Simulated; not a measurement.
# Mo6Pt2, PBE: a self-consistent calculation at fixed positions

Program: an electronic-structure code (development build), plane waves with its own PAW datasets. The cell matches entry 1522788 of the Crystallography Open Database, at 1.011 times its volume per atom.

## Input

Lengths are in Å, energies in eV and positions fractional. Keys for the starting density, mixing and convergence are left out.

```yaml
crystal:
  lattice:
    - [5.005754, 0.0, 0.0]
    - [0.0, 5.005754, 0.0]
    - [0.0, 0.0, 5.005754]
  atoms:
    - { symbol: Mo, position: [0.25, 0.0, 0.5] }
    - { symbol: Mo, position: [0.5, 0.75, 0.0] }
    - { symbol: Mo, position: [0.75, 0.0, 0.5] }
    - { symbol: Mo, position: [0.5, 0.25, 0.0] }
    - { symbol: Mo, position: [0.0, 0.5, 0.75] }
    - { symbol: Mo, position: [0.0, 0.5, 0.25] }
    - { symbol: Pt, position: [0.0, 0.0, 0.0] }
    - { symbol: Pt, position: [0.5, 0.5, 0.5] }
kpoints:
  mp_grid: { grid: [4, 4, 4], shift: [0.5, 0.5, 0.5] }
magnetization:
  spin_polarized: false
scf:
  occupations: { method: fermi_dirac, width: 0.0158 }
  lower_state_search: "off"
hamiltonian:
  pseudopotentials: { kind: paw }
  xc: pbe
basis:
  ecutwfc: 420
```

## Result

- Free energy: -54783.4165 eV per cell, -6847.9271 eV per atom (its zero depends on the PAW datasets)
- Energy extrapolated to zero smearing: -54783.4137 eV per cell
- Valence electrons: 120
- k-points at the start of the run: 4
- Spin: not polarised

Electrons near each atom are the smooth valence density's integral over a sphere (radii in Å: Mo 1.40, Pt 1.40). The spheres may overlap, only waves up to 11 Å⁻¹ are summed, and the values aren't ionic charges.

| Atom | Electrons |
|---|---|
| Mo 1 | 12.83 |
| Mo 2 | 12.83 |
| Mo 3 | 12.83 |
| Mo 4 | 12.83 |
| Mo 5 | 12.83 |
| Mo 6 | 12.83 |
| Pt 7 | 17.27 |
| Pt 8 | 17.27 |

Long-wave Fourier components of the smooth valence density, as its integral over the cell times exp(-iG·r), in electrons:

| h k l | d, Å | Re | Im |
|---|---|---|---|
| 0 1 1 | 3.540 | 6.78 | 0.00 |
| 0 1 -1 | 3.540 | 6.78 | 0.00 |
| 1 0 1 | 3.540 | 6.78 | 0.00 |
| 1 0 -1 | 3.540 | 6.78 | 0.00 |
| 1 1 0 | 3.540 | 6.78 | 0.00 |
| 1 -1 0 | 3.540 | 6.78 | 0.00 |
| 0 0 2 | 2.503 | 30.2 | 0.00 |
| 0 2 0 | 2.503 | 30.2 | 0.00 |
| 2 0 0 | 2.503 | 30.2 | 0.00 |
| 0 1 2 | 2.239 | 20.9 | 0.00 |
| 0 1 -2 | 2.239 | 20.9 | 0.00 |
| 0 2 1 | 2.239 | -20.9 | 0.00 |
| 0 2 -1 | 2.239 | -20.9 | 0.00 |
| 1 0 2 | 2.239 | -20.9 | 0.00 |

This state isn't known to be the ground state.
